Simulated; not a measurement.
# Fe2Nb2O8, PBE +U: a self-consistent calculation at fixed positions

Program: an electronic-structure code (development build), plane waves with its own PAW datasets. The cell is strained, with displaced atoms. It was generated, and needn't be a real material.

## Input

Lengths are in Å, energies in eV and positions fractional. Keys for the starting density, mixing and convergence are left out.

```yaml
crystal:
  lattice:
    - [-0.018953, 3.807924, 0.017632]
    - [6.354698, -1.934891, -0.138895]
    - [2.18034, -0.03926, -6.552569]
  atoms:
    - { symbol: Fe, position: [0.205678, 0.39316, 0.196412] }
    - { symbol: Fe, position: [0.795678, 0.60569, 0.799399] }
    - { symbol: Nb, position: [0.116422, 0.208976, 0.769722] }
    - { symbol: Nb, position: [0.893746, 0.794224, 0.234248] }
    - { symbol: O, position: [0.262084, 0.521526, 0.856713] }
    - { symbol: O, position: [0.728437, 0.47705, 0.149435] }
    - { symbol: O, position: [0.362415, 0.709657, 0.21235] }
    - { symbol: O, position: [0.638441, 0.281498, 0.807297] }
    - { symbol: O, position: [0.052319, 0.121706, 0.1314] }
    - { symbol: O, position: [0.956013, 0.890018, 0.866846] }
    - { symbol: O, position: [0.132245, 0.282312, 0.484681] }
    - { symbol: O, position: [0.868072, 0.737545, 0.502751] }
kpoints:
  mp_grid: { grid: [5, 3, 3], shift: [0.0, 0.0, 0.0] }
magnetization:
  spin_polarized: true
scf:
  occupations: { method: fermi_dirac }
hamiltonian:
  pseudopotentials: { kind: paw }
  xc: pbe
  hubbard:
    projectors: all-electron-ortho-atomic
    sites:
      - { species: Fe, l: d, u_eff: 5.46 }
      - { species: Nb, l: d, u_eff: 3.1 }
      - { species: O, l: p, u_eff: 1.22 }
basis:
  ecutwfc: 420
```

## Result

- Free energy: -22594.8060 eV per cell, -1882.9005 eV per atom (its zero depends on the PAW datasets)
- Energy extrapolated to zero smearing: -22594.8060 eV per cell
- Valence electrons: 106
- k-points at the start of the run: 23
- Spin: collinear
- Total spin moment of the cell: about 0.0 μB

Electrons near each atom are the smooth valence density's integral over a sphere (radii in Å: Fe 1.40, Nb 1.40, O 0.95). The spheres may overlap, only waves up to 11 Å⁻¹ are summed, and the values aren't ionic charges. The spin moments are the program's own, from other spheres that don't overlap.

| Atom | Electrons | Spin moment, μB |
|---|---|---|
| Fe 1 | 15.96 | -3.90 |
| Fe 2 | 15.67 | 3.96 |
| Nb 3 | 11.84 | -0.01 |
| Nb 4 | 11.98 | 0.00 |
| O 5 | 5.76 | 0.14 |
| O 6 | 5.75 | -0.12 |
| O 7 | 5.83 | -0.06 |
| O 8 | 5.83 | 0.07 |
| O 9 | 5.77 | -0.07 |
| O 10 | 5.76 | 0.06 |
| O 11 | 5.77 | -0.07 |
| O 12 | 5.83 | 0.06 |

Long-wave Fourier components of the smooth valence density, as its integral over the cell times exp(-iG·r), in electrons:

| h k l | d, Å | Re | Im |
|---|---|---|---|
| 0 0 1 | 6.506 | 18.1 | -0.71 |
| 0 1 0 | 5.979 | -23.6 | -0.50 |
| 0 1 1 | 5.394 | -0.72 | -1.04 |
| 0 1 -1 | 3.812 | -9.70 | -1.78 |
| 1 -1 0 | 3.635 | 31.1 | 0.34 |
| 1 0 0 | 3.622 | 27.4 | -0.70 |
| 0 1 2 | 3.371 | 6.21 | -0.36 |
| 1 -1 -1 | 3.334 | -13.4 | 0.20 |
| 1 0 1 | 3.297 | -13.2 | -0.34 |
| 0 0 2 | 3.253 | -33.9 | 1.66 |
| 0 2 1 | 3.146 | 32.3 | -0.11 |
| 1 0 -1 | 3.046 | 14.0 | -0.35 |
| 1 -1 1 | 3.034 | 16.8 | -0.63 |
| 0 2 0 | 2.990 | -13.1 | 0.89 |

This state isn't known to be the ground state.
